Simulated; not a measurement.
# As4Mn4Yb2, LDA +U: a self-consistent calculation at fixed positions

Program: an electronic-structure code (development build), plane waves with its own PAW datasets. The cell is strained, with displaced atoms. It was generated, and needn't be a real material.

## Input

Lengths are in Å, energies in eV and positions fractional. Keys for the starting density, mixing and convergence are left out.

```yaml
crystal:
  lattice:
    - [6.351783, 3.67752, 0.033223]
    - [-2.122374, 3.686376, -0.017817]
    - [0.042054, -0.009622, 6.923392]
  atoms:
    - { symbol: As, position: [0.158795, 0.518062, 0.255675] }
    - { symbol: As, position: [0.680518, 0.943158, 0.230518] }
    - { symbol: As, position: [0.35201, 0.086946, 0.742839] }
    - { symbol: As, position: [0.841166, 0.445009, 0.741925] }
    - { symbol: Mn, position: [0.175892, 0.438622, 0.617603], spin: 4.5 }
    - { symbol: Mn, position: [0.662891, 0.964826, 0.639927], spin: 4.5 }
    - { symbol: Mn, position: [0.322826, 0.014451, 0.364012], spin: 4.5 }
    - { symbol: Mn, position: [0.828237, 0.546708, 0.353035], spin: 4.5 }
    - { symbol: Yb, position: [0.03243, 0.045528, 0.021124], spin: 1.0 }
    - { symbol: Yb, position: [0.476291, 0.470059, 0.953251], spin: 1.0 }
kpoints:
  mp_grid: { grid: [3, 4, 3], shift: [0.5, 0.0, 0.0] }
magnetization:
  spin_polarized: true
scf:
  occupations: { method: fermi_dirac, width: 0.0272 }
  lower_state_search: full
hamiltonian:
  pseudopotentials: { kind: paw }
  xc: lda
  hubbard:
    projectors: all-electron-ortho-atomic
    sites:
      - { species: Mn, l: d, u_eff: 3.6 }
      - { species: Yb, l: f, u_eff: 3.3 }
basis:
  ecutwfc: 420
```

## Result

- Free energy: -61575.5760 eV per cell, -6157.5576 eV per atom (its zero depends on the PAW datasets)
- Energy extrapolated to zero smearing: -61575.5754 eV per cell
- Valence electrons: 168
- k-points at the start of the run: 19
- Spin: collinear
- Total spin moment of the cell: about 0.0 μB

Electrons near each atom are the smooth valence density's integral over a sphere (radii in Å: As 1.40, Mn 1.40, Yb 1.40). The spheres may overlap, only waves up to 11 Å⁻¹ are summed, and the values aren't ionic charges. The spin moments are the program's own, from other spheres that don't overlap.

| Atom | Electrons | Spin moment, μB |
|---|---|---|
| As 1 | 14.41 | 0.00 |
| As 2 | 14.32 | 0.00 |
| As 3 | 14.70 | 0.01 |
| As 4 | 14.22 | 0.00 |
| Mn 5 | 14.36 | 3.79 |
| Mn 6 | 14.08 | 4.14 |
| Mn 7 | 14.06 | -4.22 |
| Mn 8 | 14.28 | -3.84 |
| Yb 9 | 22.16 | -0.01 |
| Yb 10 | 22.28 | 0.03 |

Long-wave Fourier components of the smooth valence density, as its integral over the cell times exp(-iG·r), in electrons:

| h k l | d, Å | Re | Im |
|---|---|---|---|
| 1 0 0 | 7.339 | 0.11 | -7.02 |
| 0 0 1 | 6.923 | 6.39 | 2.04 |
| 1 0 1 | 5.059 | -0.10 | -15.8 |
| 1 0 -1 | 5.013 | -0.65 | 9.56 |
| 0 1 0 | 4.254 | -1.16 | -13.5 |
| 1 1 0 | 3.684 | -23.7 | -1.80 |
| 1 -1 0 | 3.676 | 7.47 | 3.04 |
| 2 0 0 | 3.670 | -11.1 | -0.43 |
| 0 1 -1 | 3.638 | -16.3 | -1.05 |
| 0 1 1 | 3.611 | 20.0 | -13.3 |
| 0 0 2 | 3.462 | -17.3 | 0.93 |
| 1 -1 1 | 3.263 | 46.0 | 3.31 |
| 1 1 -1 | 3.256 | 44.8 | -2.64 |
| 2 0 1 | 3.255 | 33.7 | 5.99 |

This state isn't known to be the ground state.
